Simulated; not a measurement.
# In8Co3, a composed functional: a self-consistent calculation at fixed positions

Program: an electronic-structure code (development build), plane waves with its own PAW datasets. The cell is a crystal's, with a point defect. It was generated, and needn't be a real material.

## Input

Lengths are in Å, energies in eV and positions fractional. Keys for the starting density, mixing and convergence are left out.

```yaml
crystal:
  lattice:
    - [-4.732595, 0.050194, 2.722421]
    - [-0.074029, 0.065505, 5.313069]
    - [-0.07012, 9.017509, 2.767194]
  atoms:
    - { symbol: In, position: [0.731228, 0.549982, 0.421931] }
    - { symbol: In, position: [0.745045, 0.732592, 0.067035] }
    - { symbol: In, position: [0.254464, 0.461367, 0.570945] }
    - { symbol: In, position: [0.241526, 0.305133, 0.907151] }
    - { symbol: In, position: [0.051041, 0.977267, 0.246213] }
    - { symbol: In, position: [0.414112, 0.304896, 0.257551] }
    - { symbol: In, position: [0.94292, 0.010634, 0.754854] }
    - { symbol: In, position: [0.566606, 0.727, 0.737203] }
    - { symbol: Co, position: [0.748957, 0.007437, 0.498573] }
    - { symbol: Co, position: [0.240688, 0.778633, 0.997182] }
    - { symbol: Co, position: [0.264732, 0.991987, 0.489717] }
kpoints:
  mp_grid: { grid: [4, 4, 2], shift: [0.5, 0.5, 0.0] }
magnetization:
  spin_polarized: false
scf:
  occupations: { method: methfessel_paxton, width: 0.1562 }
  lower_state_search: "off"
hamiltonian:
  pseudopotentials: { kind: paw }
  xc: { exchange: r2scan, correlation: pbe }
basis:
  ecutwfc: 500
```

## Result

- Free energy: -60282.9734 eV per cell, -5480.2703 eV per atom (its zero depends on the PAW datasets)
- Energy extrapolated to zero smearing: -60282.9726 eV per cell
- Valence electrons: 155
- k-points at the start of the run: 16
- Spin: not polarised

Electrons near each atom are the smooth valence density's integral over a sphere (radii in Å: In 1.40, Co 1.39). The spheres may overlap, only waves up to 11 Å⁻¹ are summed, and the values aren't ionic charges.

| Atom | Electrons |
|---|---|
| In 1 | 11.51 |
| In 2 | 11.40 |
| In 3 | 11.52 |
| In 4 | 11.44 |
| In 5 | 11.47 |
| In 6 | 11.50 |
| In 7 | 11.49 |
| In 8 | 11.50 |
| Co 9 | 16.70 |
| Co 10 | 16.55 |
| Co 11 | 16.71 |

Long-wave Fourier components of the smooth valence density, as its integral over the cell times exp(-iG·r), in electrons:

| h k l | d, Å | Re | Im |
|---|---|---|---|
| 0 0 1 | 8.982 | -17.7 | 0.30 |
| 1 0 0 | 4.694 | -0.72 | -15.7 |
| 1 1 1 | 4.555 | 5.27 | -2.48 |
| 1 1 0 | 4.500 | 6.06 | 0.92 |
| 0 0 2 | 4.491 | 27.2 | 4.43 |
| 0 1 1 | 4.446 | -18.5 | 14.6 |
| 0 1 0 | 4.409 | 23.6 | 16.9 |
| 1 0 1 | 4.172 | 7.33 | -13.3 |
| 1 0 -1 | 4.149 | 3.17 | -13.8 |
| 1 1 2 | 3.732 | -0.72 | -2.51 |
| 0 1 2 | 3.663 | 16.9 | 15.2 |
| 1 1 -1 | 3.643 | 0.29 | 1.16 |
| 0 1 -1 | 3.601 | -7.79 | 14.0 |
| 1 0 2 | 3.256 | 0.75 | -10.3 |

This state isn't known to be the ground state.
